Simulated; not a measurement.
# K3PrB2, r2SCAN: a self-consistent calculation at fixed positions

Program: an electronic-structure code (development build), plane waves with its own PAW datasets. The cell is a known structure type with other elements put in, then strained and with its atoms displaced. It was generated, and needn't be a real material.

## Input

Lengths are in Å, energies in eV and positions fractional. Keys for the starting density, mixing and convergence are left out.

```yaml
crystal:
  lattice:
    - [3.456034, 5.82228, -0.236808]
    - [-3.166541, 5.655141, -0.134221]
    - [-0.058329, -0.121797, 3.820723]
  atoms:
    - { symbol: K, position: [0.495843, 0.505492, 0.51902] }
    - { symbol: K, position: [0.484428, 0.011747, 0.516178] }
    - { symbol: K, position: [0.971134, 0.519728, 0.497211] }
    - { symbol: Pr, position: [0.025413, 0.989766, 0.018318] }
    - { symbol: B, position: [0.330335, 0.317712, 0.980079] }
    - { symbol: B, position: [0.670439, 0.648506, 0.021063] }
kpoints:
  mp_grid: { grid: [3, 3, 5], shift: [0.5, 0.5, 0.5] }
magnetization:
  spin_polarized: false
scf:
  occupations: { method: fermi_dirac, width: 0.0317 }
  lower_state_search: standard
hamiltonian:
  pseudopotentials: { kind: paw }
  xc: r2scan
basis:
  ecutwfc: 500
```

## Result

- Free energy: -11876.5286 eV per cell, -1979.4214 eV per atom (its zero depends on the PAW datasets)
- Energy extrapolated to zero smearing: -11876.4819 eV per cell
- Valence electrons: 46
- k-points at the start of the run: 23
- Spin: not polarised

Electrons near each atom are the smooth valence density's integral over a sphere (radii in Å: K 1.40, Pr 1.40, B 1.15). The spheres may overlap, only waves up to 11 Å⁻¹ are summed, and the values aren't ionic charges.

| Atom | Electrons |
|---|---|
| K 1 | 8.03 |
| K 2 | 8.06 |
| K 3 | 8.04 |
| Pr 4 | 10.38 |
| B 5 | 2.27 |
| B 6 | 2.30 |

Long-wave Fourier components of the smooth valence density, as its integral over the cell times exp(-iG·r), in electrons:

| h k l | d, Å | Re | Im |
|---|---|---|---|
| 1 0 0 | 5.853 | -0.13 | -1.17 |
| 1 1 0 | 5.725 | -0.10 | -1.90 |
| 0 1 0 | 5.609 | -0.05 | 0.96 |
| 0 0 1 | 3.814 | -6.66 | 0.36 |
| 2 1 0 | 3.378 | 4.04 | -2.10 |
| 1 -1 0 | 3.307 | 4.09 | -4.01 |
| 1 0 -1 | 3.282 | 9.61 | 0.66 |
| 1 1 -1 | 3.270 | 10.3 | 0.25 |
| 1 2 0 | 3.238 | 3.65 | 0.55 |
| 0 1 -1 | 3.164 | 9.21 | 0.44 |
| 0 1 1 | 3.144 | 9.98 | -0.93 |
| 1 0 1 | 3.115 | 9.86 | -3.02 |
| 1 1 1 | 3.085 | 9.04 | -0.84 |
| 2 0 0 | 2.926 | 18.3 | 1.19 |

This state isn't known to be the ground state.
